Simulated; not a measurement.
# PtK2Br5, PBE +U: a self-consistent calculation at fixed positions

Program: an electronic-structure code (development build), plane waves with its own PAW datasets. The cell is a crystal's, with a point defect. It was generated, and needn't be a real material.

## Input

Lengths are in Å, energies in eV and positions fractional. Keys for the starting density, mixing and convergence are left out.

```yaml
crystal:
  lattice:
    - [0.37154, 5.388801, 5.129331]
    - [5.623124, 0.140275, 5.360595]
    - [5.382589, 5.379531, 0.38081]
  atoms:
    - { symbol: Pt, position: [0.973102, 0.994665, 0.028627] }
    - { symbol: K, position: [0.19572, 0.259926, 0.249327] }
    - { symbol: K, position: [0.773304, 0.704336, 0.772298] }
    - { symbol: Br, position: [0.767938, 0.23011, 0.238532] }
    - { symbol: Br, position: [0.250043, 0.735958, 0.259224] }
    - { symbol: Br, position: [0.194173, 0.777802, 0.755926] }
    - { symbol: Br, position: [0.717645, 0.215012, 0.817247] }
    - { symbol: Br, position: [0.205652, 0.262351, 0.78129] }
kpoints:
  mp_grid: { grid: [3, 3, 3], shift: [0.5, 0.0, 0.0] }
magnetization:
  spin_polarized: false
scf:
  occupations: { method: fermi_dirac, width: 0.0343 }
  lower_state_search: "off"
hamiltonian:
  pseudopotentials: { kind: paw }
  xc: pbe
  hubbard:
    projectors: all-electron-ortho-atomic
    sites: [{ species: Br, l: p, u_eff: 4.55 }]
total_charge: -2
basis:
  ecutwfc: 420
```

## Result

- Free energy: -29509.9660 eV per cell, -3688.7458 eV per atom (its zero depends on the PAW datasets)
- Energy extrapolated to zero smearing: -29509.9538 eV per cell
- Valence electrons: 73
- k-points at the start of the run: 14
- Spin: not polarised

Electrons near each atom are the smooth valence density's integral over a sphere (radii in Å: Pt 1.40, K 1.40, Br 1.40). The spheres may overlap, only waves up to 11 Å⁻¹ are summed, and the values aren't ionic charges.

| Atom | Electrons |
|---|---|
| Pt 1 | 17.04 |
| K 2 | 7.80 |
| K 3 | 7.81 |
| Br 4 | 6.33 |
| Br 5 | 6.20 |
| Br 6 | 6.21 |
| Br 7 | 6.27 |
| Br 8 | 6.31 |

Eigenvalues of the Hubbard occupation matrices (for one spin):

- Br 4 4p: 0.87 0.98 0.98
- Br 5 4p: 0.91 0.98 0.98
- Br 6 4p: 0.90 0.98 0.98
- Br 7 4p: 0.89 0.98 0.98
- Br 8 4p: 0.95 0.98 0.98

Long-wave Fourier components of the smooth valence density, as its integral over the cell times exp(-iG·r), in electrons:

| h k l | d, Å | Re | Im |
|---|---|---|---|
| 1 1 1 | 6.376 | 13.6 | -5.99 |
| 0 1 0 | 6.156 | 15.2 | -5.54 |
| 1 0 0 | 5.794 | 21.8 | -2.42 |
| 0 0 1 | 5.773 | 20.0 | 2.30 |
| 1 0 1 | 5.311 | 7.19 | 2.85 |
| 0 1 1 | 5.288 | 6.50 | -5.20 |
| 1 1 0 | 5.027 | 16.4 | 2.87 |
| 1 2 1 | 3.877 | 20.5 | 4.98 |
| 1 1 2 | 3.789 | 12.5 | -1.25 |
| 1 -1 0 | 3.707 | 11.8 | 2.33 |
| 2 1 1 | 3.701 | 18.7 | 4.82 |
| 0 1 -1 | 3.603 | 20.0 | 1.16 |
| 1 0 -1 | 3.447 | 18.5 | 5.97 |
| 1 2 2 | 3.316 | 11.1 | -4.85 |

This state isn't known to be the ground state.
